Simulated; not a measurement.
# ScBa2ReO6, r2SCAN with spin-orbit coupling: a self-consistent calculation at fixed positions

Program: an electronic-structure code (development build), plane waves with its own PAW datasets. The cell is a known structure type with other elements put in, at an estimated volume. It was generated, and needn't be a real material.

## Input

Lengths are in Å, energies in eV and positions fractional. Keys for the starting density, mixing and convergence are left out.

```yaml
crystal:
  lattice:
    - [0.0, 4.151193, 4.151193]
    - [4.151193, 0.0, 4.151193]
    - [4.151193, 4.151193, 0.0]
  atoms:
    - { symbol: Sc, position: [0.5, 0.5, 0.5] }
    - { symbol: Ba, position: [0.25, 0.25, 0.25] }
    - { symbol: Ba, position: [0.75, 0.75, 0.75] }
    - { symbol: Re, position: [0.0, 0.0, 0.0] }
    - { symbol: O, position: [0.776, 0.224, 0.224] }
    - { symbol: O, position: [0.224, 0.776, 0.224] }
    - { symbol: O, position: [0.224, 0.776, 0.776] }
    - { symbol: O, position: [0.776, 0.224, 0.776] }
    - { symbol: O, position: [0.224, 0.224, 0.776] }
    - { symbol: O, position: [0.776, 0.776, 0.224] }
kpoints:
  mp_grid: { grid: [4, 4, 4], shift: [0.0, 0.0, 0.0] }
magnetization:
  noncollinear: true
  spin_orbit: true
scf:
  occupations: { method: fermi_dirac }
hamiltonian:
  pseudopotentials: { kind: paw_fr }
  xc: r2scan
basis:
  ecutwfc: 500
```

## Result

- Free energy: -28321.7142 eV per cell, -2832.1714 eV per atom (its zero depends on the PAW datasets)
- Energy extrapolated to zero smearing: -28321.6505 eV per cell
- Valence electrons: 82
- k-points at the start of the run: 8
- Spin: spinor wavefunctions, with every site's spin moment under 0.01 μB

Electrons near each atom are the smooth valence density's integral over a sphere (radii in Å: Sc 1.40, Ba 1.40, Re 1.40, O 0.95). The spheres may overlap, only waves up to 11 Å⁻¹ are summed, and the values aren't ionic charges.

| Atom | Electrons |
|---|---|
| Sc 1 | 9.50 |
| Ba 2 | 7.36 |
| Ba 3 | 7.36 |
| Re 4 | 15.40 |
| O 5 | 5.80 |
| O 6 | 5.80 |
| O 7 | 5.80 |
| O 8 | 5.80 |
| O 9 | 5.80 |
| O 10 | 5.80 |

Long-wave Fourier components of the smooth valence density, as its integral over the cell times exp(-iG·r), in electrons:

| h k l | d, Å | Re | Im |
|---|---|---|---|
| 0 0 1 | 4.793 | 8.25 | 0.00 |
| 0 1 0 | 4.793 | 8.25 | 0.00 |
| 1 0 0 | 4.793 | 8.25 | 0.00 |
| 1 1 1 | 4.793 | 8.25 | 0.00 |
| 0 1 1 | 4.151 | 18.5 | 0.00 |
| 1 0 1 | 4.151 | 18.5 | 0.00 |
| 1 1 0 | 4.151 | 18.5 | 0.00 |
| 0 1 -1 | 2.935 | 12.5 | 0.00 |
| 1 0 -1 | 2.935 | 12.5 | 0.00 |
| 1 1 2 | 2.935 | 12.5 | 0.00 |
| 1 2 1 | 2.935 | 12.5 | 0.00 |
| 1 -1 0 | 2.935 | 12.5 | 0.00 |
| 2 1 1 | 2.935 | 12.5 | 0.00 |
| 0 1 2 | 2.503 | 0.03 | 0.00 |

This state isn't known to be the ground state.
